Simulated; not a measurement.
# Ge2, a composed functional: a self-consistent calculation at fixed positions

Program: an electronic-structure code (development build), plane waves with its own PAW datasets. The cell is a known structure type with other elements put in, then strained and with its atoms displaced. It was generated, and needn't be a real material.

## Input

Lengths are in Å, energies in eV and positions fractional. Keys for the starting density, mixing and convergence are left out.

```yaml
crystal:
  lattice:
    - [0.018741, 0.050187, 2.842486]
    - [2.477696, -2.42989, 1.39242]
    - [2.571636, 2.54257, -1.358066]
  atoms:
    - { symbol: Ge, position: [0.099518, 0.982838, 0.019763] }
    - { symbol: Ge, position: [0.738889, 0.535017, 0.535107] }
kpoints:
  mp_grid: { grid: [7, 5, 5], shift: [0.5, 0.0, 0.0] }
magnetization:
  spin_polarized: false
scf:
  occupations: { method: fermi_dirac, width: 0.0145 }
  lower_state_search: "off"
hamiltonian:
  pseudopotentials: { kind: paw }
  xc:
    exchange: { pbe: { weight: 1.0, kappa: 0.537, mu: 0.121 } }
    correlation: { pbe: { weight: 1.0, beta: 0.0531 } }
basis:
  ecutwfc: 420
```

## Result

- Free energy: -8495.9707 eV per cell, -4247.9853 eV per atom (its zero depends on the PAW datasets)
- Energy extrapolated to zero smearing: -8495.9705 eV per cell
- Valence electrons: 28
- k-points at the start of the run: 88
- Spin: not polarised

Electrons near each atom are the smooth valence density's integral over a sphere (radii in Å: Ge 1.40). The spheres may overlap, only waves up to 11 Å⁻¹ are summed, and the values aren't ionic charges.

| Atom | Electrons |
|---|---|
| Ge 1 | 12.95 |
| Ge 2 | 12.95 |

Long-wave Fourier components of the smooth valence density, as its integral over the cell times exp(-iG·r), in electrons:

| h k l | d, Å | Re | Im |
|---|---|---|---|
| 0 0 1 | 3.639 | 0.18 | 1.02 |
| 0 1 0 | 3.481 | 0.19 | 3.38 |
| 0 1 1 | 2.523 | 16.5 | -3.83 |
| 1 0 0 | 2.511 | 6.40 | 3.56 |
| 0 1 -1 | 2.508 | 16.9 | 1.98 |
| 1 1 0 | 2.489 | 6.17 | -12.7 |
| 1 0 -1 | 2.463 | 9.92 | -12.3 |
| 1 1 -1 | 2.435 | 7.22 | 5.20 |
| 0 0 2 | 1.819 | 12.5 | -4.50 |
| 1 0 1 | 1.815 | 3.88 | -11.1 |
| 1 1 1 | 1.810 | 7.73 | 2.21 |
| 1 -1 0 | 1.765 | 6.73 | -10.6 |
| 1 0 -2 | 1.762 | 2.88 | 3.29 |
| 1 -1 -1 | 1.751 | 2.13 | 1.93 |

This state isn't known to be the ground state.
